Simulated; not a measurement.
# Cu2CaS2, a composed functional: a self-consistent calculation at fixed positions

Program: an electronic-structure code (development build), plane waves with its own PAW datasets. The cell is strained, with displaced atoms. It was generated, and needn't be a real material.

## Input

Lengths are in Å, energies in eV and positions fractional. Keys for the starting density, mixing and convergence are left out.

```yaml
crystal:
  lattice:
    - [1.996357, 3.462349, 0.039161]
    - [-2.012092, 3.471433, 0.029749]
    - [0.015582, 0.065868, 6.541691]
  atoms:
    - { symbol: Cu, position: [0.325996, 0.359278, 0.369383] }
    - { symbol: Cu, position: [0.693223, 0.663786, 0.617003] }
    - { symbol: Ca, position: [0.00631, 0.998087, 0.003913] }
    - { symbol: S, position: [0.282545, 0.387924, 0.71899] }
    - { symbol: S, position: [0.760656, 0.593076, 0.236206] }
kpoints:
  mp_grid: { grid: [3, 3, 2], shift: [0, 0, 0] }
magnetization:
  spin_polarized: false
scf:
  occupations: { method: cold, width: 0.0959 }
hamiltonian:
  pseudopotentials: { kind: paw }
  xc: { exchange: pbesol, correlation: pbesol, exx: { coeff: 0.051 } }
basis:
  ecutwfc: 420
```

## Result

The hybrid ran on the mesh above. Its free energy and density were then corrected to a 5×5×3 mesh, by adding the change that a PBEsol run showed between the two meshes.

- Free energy: -16753.2191 eV per cell, -3350.6438 eV per atom (its zero depends on the PAW datasets)
- Valence electrons: 60
- k-points at the start of the run: 10
- Spin: not polarised

Electrons near each atom are the smooth valence density's integral over a sphere (radii in Å: Cu 1.40, Ca 1.40, S 1.32). The spheres may overlap, only waves up to 11 Å⁻¹ are summed, and the values aren't ionic charges.

| Atom | Electrons |
|---|---|
| Cu 1 | 18.67 |
| Cu 2 | 18.60 |
| Ca 3 | 8.48 |
| S 4 | 5.50 |
| S 5 | 5.51 |

Long-wave Fourier components of the smooth valence density, as its integral over the cell times exp(-iG·r), in electrons:

| h k l | d, Å | Re | Im |
|---|---|---|---|
| 0 0 1 | 6.541 | -17.4 | -1.36 |
| 0 1 0 | 3.477 | -16.8 | 1.06 |
| 1 1 0 | 3.466 | -13.0 | 2.18 |
| 1 0 0 | 3.463 | -6.59 | 0.60 |
| 0 0 2 | 3.270 | 0.64 | -1.96 |
| 1 1 1 | 3.088 | 29.7 | -3.17 |
| 1 0 1 | 3.079 | 0.78 | -0.15 |
| 0 1 1 | 3.078 | 4.29 | 0.78 |
| 0 1 -1 | 3.063 | 31.4 | -2.87 |
| 1 0 -1 | 3.043 | 27.6 | -1.39 |
| 1 1 -1 | 3.038 | 3.34 | 0.18 |
| 1 1 2 | 2.403 | -16.0 | 1.13 |
| 1 0 2 | 2.395 | 28.1 | 0.14 |
| 0 1 2 | 2.389 | 27.6 | 0.88 |

This state isn't known to be the ground state.
